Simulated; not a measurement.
# Sm6Pt6Mg6, PBE: a self-consistent calculation at fixed positions

Program: an electronic-structure code (development build), plane waves with its own PAW datasets. The cell is a slab in vacuum. It was generated, and needn't be a real material.

## Input

Lengths are in Å, energies in eV and positions fractional. Keys for the starting density, mixing and convergence are left out.

```yaml
crystal:
  lattice:
    - [4.014263, 0.0, 0.0]
    - [-0.09475, -7.359639, 0.0]
    - [0.0, 0.0, 25.130206]
  atoms:
    - { symbol: Sm, position: [0.964962, 0.854122, 0.13467] }
    - { symbol: Sm, position: [0.925669, 0.332366, 0.379417] }
    - { symbol: Sm, position: [7.3e-05, 0.346246, 0.175031] }
    - { symbol: Sm, position: [0.9131, 0.821831, 0.425636] }
    - { symbol: Sm, position: [0.982748, 0.467588, 0.031068] }
    - { symbol: Sm, position: [0.954315, 0.952175, 0.278808] }
    - { symbol: Pt, position: [0.004665, 0.061653, 0.029582] }
    - { symbol: Pt, position: [0.936126, 0.549305, 0.276197] }
    - { symbol: Mg, position: [0.426886, 0.666561, 0.215516] }
    - { symbol: Mg, position: [0.390739, 0.154499, 0.463894] }
    - { symbol: Mg, position: [0.477201, 0.180218, 0.093631] }
    - { symbol: Mg, position: [0.433414, 0.668945, 0.339834] }
    - { symbol: Mg, position: [0.473064, 0.823774, 0.033327] }
    - { symbol: Mg, position: [0.47197, 0.314391, 0.279993] }
    - { symbol: Pt, position: [0.48026, 0.54649, 0.108476] }
    - { symbol: Pt, position: [0.447175, 0.037002, 0.356985] }
    - { symbol: Pt, position: [0.453222, 0.049486, 0.195721] }
    - { symbol: Pt, position: [0.414249, 0.545006, 0.443332] }
kpoints:
  mp_grid: { grid: [5, 3, 1], shift: [0.5, 0.5, 0.0] }
magnetization:
  spin_polarized: false
scf:
  occupations: { method: fermi_dirac }
  lower_state_search: "off"
hamiltonian:
  pseudopotentials: { kind: paw }
  xc: pbe
basis:
  ecutwfc: 420
```

## Result

- Free energy: -136132.3607 eV per cell, -7562.9089 eV per atom (its zero depends on the PAW datasets)
- Energy extrapolated to zero smearing: -136129.9509 eV per cell
- Valence electrons: 264
- k-points at the start of the run: 8
- Spin: not polarised

Electrons near each atom are the smooth valence density's integral over a sphere (radii in Å: Sm 1.40, Pt 1.40, Mg 1.40). The spheres may overlap, only waves up to 11 Å⁻¹ are summed, and the values aren't ionic charges.

| Atom | Electrons |
|---|---|
| Sm 1 | 13.80 |
| Sm 2 | 13.78 |
| Sm 3 | 13.81 |
| Sm 4 | 13.76 |
| Sm 5 | 13.77 |
| Sm 6 | 13.82 |
| Pt 7 | 16.95 |
| Pt 8 | 17.14 |
| Mg 9 | 9.22 |
| Mg 10 | 8.89 |
| Mg 11 | 9.23 |
| Mg 12 | 9.22 |
| Mg 13 | 9.08 |
| Mg 14 | 9.23 |
| Pt 15 | 17.09 |
| Pt 16 | 17.08 |
| Pt 17 | 17.08 |
| Pt 18 | 16.95 |

Long-wave Fourier components of the smooth valence density, as the integral over the cell of the density times exp(-iG·r), in electrons:

| h k l | d, Å | Re | Im |
|---|---|---|---|
| 0 0 1 | 25.130 | 14.6 | -169 |
| 0 0 2 | 12.565 | -2.74 | -1.20 |
| 0 0 3 | 8.377 | 14.7 | -55.7 |
| 0 1 0 | 7.360 | -0.35 | 0.51 |
| 0 1 1 | 7.063 | 6.88 | -2.39 |
| 0 1 -1 | 7.063 | 4.48 | -3.88 |
| 0 1 2 | 6.351 | -2.85 | -1.22 |
| 0 1 -2 | 6.351 | 1.86 | -0.70 |
| 0 0 4 | 6.283 | -2.25 | -2.99 |
| 0 1 3 | 5.529 | 7.98 | 2.07 |
| 0 1 -3 | 5.529 | 6.01 | -4.35 |
| 0 0 5 | 5.026 | 13.7 | -33.8 |
| 0 1 4 | 4.778 | -1.65 | 0.42 |
| 0 1 -4 | 4.778 | 1.19 | 1.16 |

This state isn't known to be the ground state. Spin polarisation was switched off, and a magnetic state may lie much lower.
